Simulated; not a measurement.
# Ge4Mg2Y4, PBE: a self-consistent calculation at fixed positions

Program: an electronic-structure code (development build), plane waves with its own PAW datasets. The cell is a known structure type with other elements put in, then strained and with its atoms displaced. It was generated, and needn't be a real material.

## Input

Lengths are in Å, energies in eV and positions fractional. Keys for the starting density, mixing and convergence are left out.

```yaml
crystal:
  lattice:
    - [7.116308, -0.101707, -0.044407]
    - [-0.101707, 7.180248, 0.029961]
    - [-0.026084, 0.017598, 4.221588]
  atoms:
    - { symbol: Ge, position: [0.153956, 0.625796, 0.457615] }
    - { symbol: Ge, position: [0.351949, 0.104613, 0.549821] }
    - { symbol: Ge, position: [0.872066, 0.357581, 0.510772] }
    - { symbol: Ge, position: [0.585225, 0.889986, 0.503338] }
    - { symbol: Mg, position: [0.030549, 0.960161, 0.5118] }
    - { symbol: Mg, position: [0.453983, 0.469912, 0.477564] }
    - { symbol: "Y", position: [0.195141, 0.271249, 0.993435] }
    - { symbol: "Y", position: [0.682213, 0.201244, 0.998877] }
    - { symbol: "Y", position: [0.822789, 0.668052, 0.02208] }
    - { symbol: "Y", position: [0.361814, 0.803218, 0.058707] }
kpoints:
  mp_grid: { grid: [3, 3, 4], shift: [0.0, 0.5, 0.5] }
magnetization:
  spin_polarized: false
scf:
  occupations: { method: fermi_dirac }
  lower_state_search: "off"
hamiltonian:
  pseudopotentials: { kind: paw }
  xc: pbe
basis:
  ecutwfc: 420
```

## Result

- Free energy: -36426.7315 eV per cell, -3642.6731 eV per atom (its zero depends on the PAW datasets)
- Energy extrapolated to zero smearing: -36426.6775 eV per cell
- Valence electrons: 120
- k-points at the start of the run: 18
- Spin: not polarised

Electrons near each atom are the smooth valence density's integral over a sphere (radii in Å: Ge 1.40, Mg 1.40, Y 1.40). The spheres may overlap, only waves up to 11 Å⁻¹ are summed, and the values aren't ionic charges.

| Atom | Electrons |
|---|---|
| Ge 1 | 13.19 |
| Ge 2 | 13.46 |
| Ge 3 | 13.08 |
| Ge 4 | 13.28 |
| Mg 5 | 9.10 |
| Mg 6 | 9.16 |
| Y 7 | 9.02 |
| Y 8 | 8.99 |
| Y 9 | 8.85 |
| Y 10 | 9.19 |

Long-wave Fourier components of the smooth valence density, as its integral over the cell times exp(-iG·r), in electrons:

| h k l | d, Å | Re | Im |
|---|---|---|---|
| 0 1 0 | 7.178 | 2.96 | -1.23 |
| 1 0 0 | 7.114 | -4.98 | -8.59 |
| 1 -1 0 | 5.126 | -15.5 | -1.27 |
| 1 1 0 | 4.982 | -9.33 | -4.56 |
| 0 0 1 | 4.221 | -32.3 | -2.31 |
| 0 1 1 | 3.652 | 5.09 | 4.28 |
| 1 0 -1 | 3.650 | 1.53 | 8.57 |
| 0 1 -1 | 3.626 | -9.83 | -6.98 |
| 1 0 1 | 3.611 | -1.05 | 7.56 |
| 0 2 0 | 3.589 | -3.39 | 3.05 |
| 2 0 0 | 3.557 | -2.50 | 5.32 |
| 1 -1 -1 | 3.282 | 3.02 | -4.08 |
| 1 -2 0 | 3.241 | 12.4 | -0.66 |
| 1 -1 1 | 3.236 | 10.4 | 2.15 |

This state isn't known to be the ground state.
